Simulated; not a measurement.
# As4Mn4, PBE +U: a self-consistent calculation at fixed positions

Program: an electronic-structure code (development build), plane waves with its own PAW datasets. The cell matches entry 2310698 of the Crystallography Open Database, at 1.047 times its volume per atom.

## Input

Lengths are in Å, energies in eV and positions fractional. Keys for the starting density, mixing and convergence are left out.

```yaml
crystal:
  lattice:
    - [5.80748451, 0.0, 0.0]
    - [0.0, 3.73222257, 0.0]
    - [0.0, 0.0, 6.47656359]
  atoms:
    - { symbol: As, position: [0.2745, 0.25, 0.0816] }
    - { symbol: As, position: [0.2255, 0.75, 0.5816] }
    - { symbol: As, position: [0.7745, 0.25, 0.4184] }
    - { symbol: As, position: [0.7255, 0.75, 0.9184] }
    - { symbol: Mn, position: [0.995, 0.25, 0.2229], spin: 4.5, spin_axis: [0.0, 0.0, 1.0] }
    - { symbol: Mn, position: [0.505, 0.75, 0.7229], spin: 4.5, spin_axis: [0.0, 0.0, 1.0] }
    - { symbol: Mn, position: [0.495, 0.25, 0.2771], spin: 4.5, spin_axis: [0.0, 0.0, 1.0] }
    - { symbol: Mn, position: [0.005, 0.75, 0.7771], spin: 4.5, spin_axis: [0.0, 0.0, 1.0] }
kpoints:
  mp_grid: { grid: [3, 5, 3], shift: [0.5, 0.5, 0.0] }
magnetization:
  noncollinear: true
  spin_orbit: false
scf:
  occupations: { method: fermi_dirac }
hamiltonian:
  pseudopotentials: { kind: paw }
  xc: pbe
  hubbard:
    projectors: all-electron-ortho-atomic
    sites: [{ species: Mn, l: d, u_eff: 4.12 }]
basis:
  ecutwfc: 420
```

## Result

- Free energy: -34984.3727 eV per cell, -4373.0466 eV per atom (its zero depends on the PAW datasets)
- Energy extrapolated to zero smearing: -34984.2989 eV per cell
- Valence electrons: 120
- k-points at the start of the run: 12
- Spin: spinor wavefunctions
- Total spin moment of the cell: about (0.0, 0.0, 11.2) μB

Electrons near each atom are the smooth valence density's integral over a sphere (radii in Å: As 1.40, Mn 1.40). The spheres may overlap, only waves up to 11 Å⁻¹ are summed, and the values aren't ionic charges. The spin moments are the program's own, under a smooth weight round each atom that overlaps its neighbours', so an atom can show some of a neighbour's spin and they needn't add up to the total.

| Atom | Electrons | Spin moment (x, y, z), μB |
|---|---|---|
| As 1 | 15.99 | 0.00, 0.00, 0.18 |
| As 2 | 15.99 | 0.00, 0.00, 0.18 |
| As 3 | 15.99 | 0.00, 0.00, 0.18 |
| As 4 | 15.99 | 0.00, 0.00, 0.18 |
| Mn 5 | 16.27 | 0.00, 0.00, 2.60 |
| Mn 6 | 16.27 | 0.00, 0.00, 2.60 |
| Mn 7 | 16.27 | 0.00, 0.00, 2.60 |
| Mn 8 | 16.27 | 0.00, 0.00, 2.60 |

Eigenvalues of the Hubbard occupation matrices (spin and orbital together):

- Mn 5 3d: 0.02 0.04 0.32 0.59 0.60 0.84 0.86 0.88 0.97 0.99
- Mn 6 3d: 0.02 0.04 0.32 0.59 0.60 0.84 0.86 0.88 0.97 0.99
- Mn 7 3d: 0.02 0.04 0.32 0.59 0.60 0.84 0.86 0.88 0.97 0.99
- Mn 8 3d: 0.02 0.04 0.32 0.59 0.60 0.84 0.86 0.88 0.97 0.99

Long-wave Fourier components of the smooth valence density, as its integral over the cell times exp(-iG·r), in electrons:

| h k l | d, Å | Re | Im |
|---|---|---|---|
| 1 0 1 | 4.324 | 1.88 | 0.00 |
| 1 0 -1 | 4.324 | 1.88 | 0.00 |
| 0 0 2 | 3.238 | -19.5 | 0.00 |
| 0 1 1 | 3.234 | -64.0 | 0.00 |
| 0 1 -1 | 3.234 | 64.0 | 0.00 |
| 2 0 0 | 2.904 | 3.37 | 0.00 |
| 1 0 2 | 2.828 | -32.6 | 0.00 |
| 1 0 -2 | 2.828 | 32.6 | 0.00 |
| 1 1 1 | 2.825 | -33.1 | 0.00 |
| 1 1 -1 | 2.825 | -33.1 | 0.00 |
| 1 -1 1 | 2.825 | 33.1 | 0.00 |
| 1 -1 -1 | 2.825 | 33.1 | 0.00 |
| 2 0 1 | 2.650 | 7.90 | 0.00 |
| 2 0 -1 | 2.650 | -7.90 | 0.00 |

This state isn't known to be the ground state.
